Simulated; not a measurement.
# Mn2As2Co, r2SCAN with spin-orbit coupling: a self-consistent calculation at fixed positions

Program: an electronic-structure code (development build), plane waves with its own PAW datasets. The cell is a known structure type with other elements put in, at an estimated volume. It was generated, and needn't be a real material.

## Input

Lengths are in Å, energies in eV and positions fractional. Keys for the starting density, mixing and convergence are left out.

```yaml
crystal:
  lattice:
    - [4.017009, 0.0, 0.0]
    - [-2.008504, 3.478833, 0.0]
    - [0.0, 0.0, 6.440542]
  atoms:
    - { symbol: Mn, position: [0.3333, 0.6667, 0.36944] }
    - { symbol: Mn, position: [0.6667, 0.3333, 0.63056] }
    - { symbol: As, position: [0.3333, 0.6667, 0.76793] }
    - { symbol: As, position: [0.6667, 0.3333, 0.23207] }
    - { symbol: Co, position: [0.0, 0.0, 0.0] }
kpoints:
  mp_grid: { grid: [5, 5, 3], shift: [0.0, 0.0, 0.0] }
magnetization:
  noncollinear: true
  spin_orbit: true
scf:
  occupations: { method: fermi_dirac }
hamiltonian:
  pseudopotentials: { kind: paw_fr }
  xc: r2scan
basis:
  ecutwfc: 500
```

## Result

- Free energy: -22655.0194 eV per cell, -4531.0039 eV per atom (its zero depends on the PAW datasets)
- Energy extrapolated to zero smearing: -22654.8613 eV per cell
- Valence electrons: 77
- k-points at the start of the run: 24
- Spin: spinor wavefunctions, with every site's spin moment under 0.01 μB

Electrons near each atom are the smooth valence density's integral over a sphere (radii in Å: Mn 1.40, As 1.40, Co 1.39). The spheres may overlap, only waves up to 11 Å⁻¹ are summed, and the values aren't ionic charges.

| Atom | Electrons |
|---|---|
| Mn 1 | 14.38 |
| Mn 2 | 14.38 |
| As 3 | 14.18 |
| As 4 | 14.18 |
| Co 5 | 16.10 |

Long-wave Fourier components of the smooth valence density, as its integral over the cell times exp(-iG·r), in electrons:

| h k l | d, Å | Re | Im |
|---|---|---|---|
| 0 0 1 | 6.441 | 0.12 | 0.00 |
| 1 0 0 | 3.479 | -8.79 | 0.00 |
| 0 1 0 | 3.479 | -8.79 | 0.00 |
| 1 -1 0 | 3.479 | -8.81 | 0.00 |
| 0 0 2 | 3.220 | -8.87 | 0.00 |
| 1 0 1 | 3.061 | 23.0 | 0.00 |
| 1 0 -1 | 3.061 | 14.5 | 0.00 |
| 0 1 1 | 3.061 | 14.5 | 0.00 |
| 0 1 -1 | 3.061 | 23.0 | 0.00 |
| 1 -1 1 | 3.061 | 14.5 | 0.00 |
| 1 -1 -1 | 3.061 | 23.0 | 0.00 |
| 1 0 2 | 2.363 | 37.9 | 0.00 |
| 1 0 -2 | 2.363 | 1.40 | 0.00 |
| 0 1 2 | 2.363 | 1.40 | 0.00 |

This state isn't known to be the ground state.
